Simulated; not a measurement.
# N6Nd2Mg2, a composed functional: a self-consistent calculation at fixed positions

Program: an electronic-structure code (development build), plane waves with its own PAW datasets. The cell is a known structure type with other elements put in, at an estimated volume. It was generated, and needn't be a real material.

## Input

Lengths are in Å, energies in eV and positions fractional. Keys for the starting density, mixing and convergence are left out.

```yaml
crystal:
  lattice:
    - [2.737641, 1.580582, 4.442423]
    - [-2.737641, 1.580582, 4.442423]
    - [0.0, -3.161155, 4.442423]
  atoms:
    - { symbol: "N", position: [0.7943, 0.7057, 0.25] }
    - { symbol: "N", position: [0.25, 0.7943, 0.7057] }
    - { symbol: "N", position: [0.7057, 0.25, 0.7943] }
    - { symbol: "N", position: [0.2057, 0.2943, 0.75] }
    - { symbol: "N", position: [0.75, 0.2057, 0.2943] }
    - { symbol: "N", position: [0.2943, 0.75, 0.2057] }
    - { symbol: Nd, position: [0.25, 0.25, 0.25] }
    - { symbol: Nd, position: [0.75, 0.75, 0.75] }
    - { symbol: Mg, position: [0.0, 0.0, 0.0] }
    - { symbol: Mg, position: [0.5, 0.5, 0.5] }
kpoints:
  mp_grid: { grid: [4, 4, 4], shift: [0.5, 0.5, 0.5] }
magnetization:
  spin_polarized: false
scf:
  occupations: { method: fermi_dirac }
  lower_state_search: "off"
hamiltonian:
  pseudopotentials: { kind: paw }
  xc:
    exchange: { pbe: { weight: 1.0, kappa: 1.014, mu: 0.1897 } }
    correlation: { pbe: { weight: 1.0, beta: 0.0676 } }
basis:
  ecutwfc: 420
```

## Result

- Free energy: -20734.1111 eV per cell, -2073.4111 eV per atom (its zero depends on the PAW datasets)
- Energy extrapolated to zero smearing: -20733.6989 eV per cell
- Valence electrons: 78
- k-points at the start of the run: 10
- Spin: not polarised

Electrons near each atom are the smooth valence density's integral over a sphere (radii in Å: N 1.02, Nd 1.40, Mg 1.40). The spheres may overlap, only waves up to 11 Å⁻¹ are summed, and the values aren't ionic charges.

| Atom | Electrons |
|---|---|
| N 1 | 4.65 |
| N 2 | 4.65 |
| N 3 | 4.65 |
| N 4 | 4.65 |
| N 5 | 4.65 |
| N 6 | 4.65 |
| Nd 7 | 11.43 |
| Nd 8 | 11.43 |
| Mg 9 | 10.96 |
| Mg 10 | 10.96 |

Long-wave Fourier components of the smooth valence density, as its integral over the cell times exp(-iG·r), in electrons:

| h k l | d, Å | Re | Im |
|---|---|---|---|
| 0 1 1 | 3.863 | 6.36 | 0.00 |
| 1 0 1 | 3.863 | 6.36 | 0.00 |
| 1 1 0 | 3.863 | 6.36 | 0.00 |
| 1 -1 0 | 2.738 | 18.5 | 0.00 |
| 0 1 -1 | 2.738 | 18.5 | 0.00 |
| 1 0 -1 | 2.738 | 18.5 | 0.00 |
| 1 2 1 | 2.726 | 19.4 | 0.00 |
| 2 1 1 | 2.726 | 19.4 | 0.00 |
| 1 1 2 | 2.726 | 19.4 | 0.00 |
| 0 2 1 | 2.331 | -5.63 | 0.00 |
| 1 2 0 | 2.331 | 5.63 | 0.00 |
| 2 0 1 | 2.331 | 5.63 | 0.00 |
| 2 1 0 | 2.331 | -5.63 | 0.00 |
| 0 1 2 | 2.331 | 5.63 | 0.00 |

This state isn't known to be the ground state.
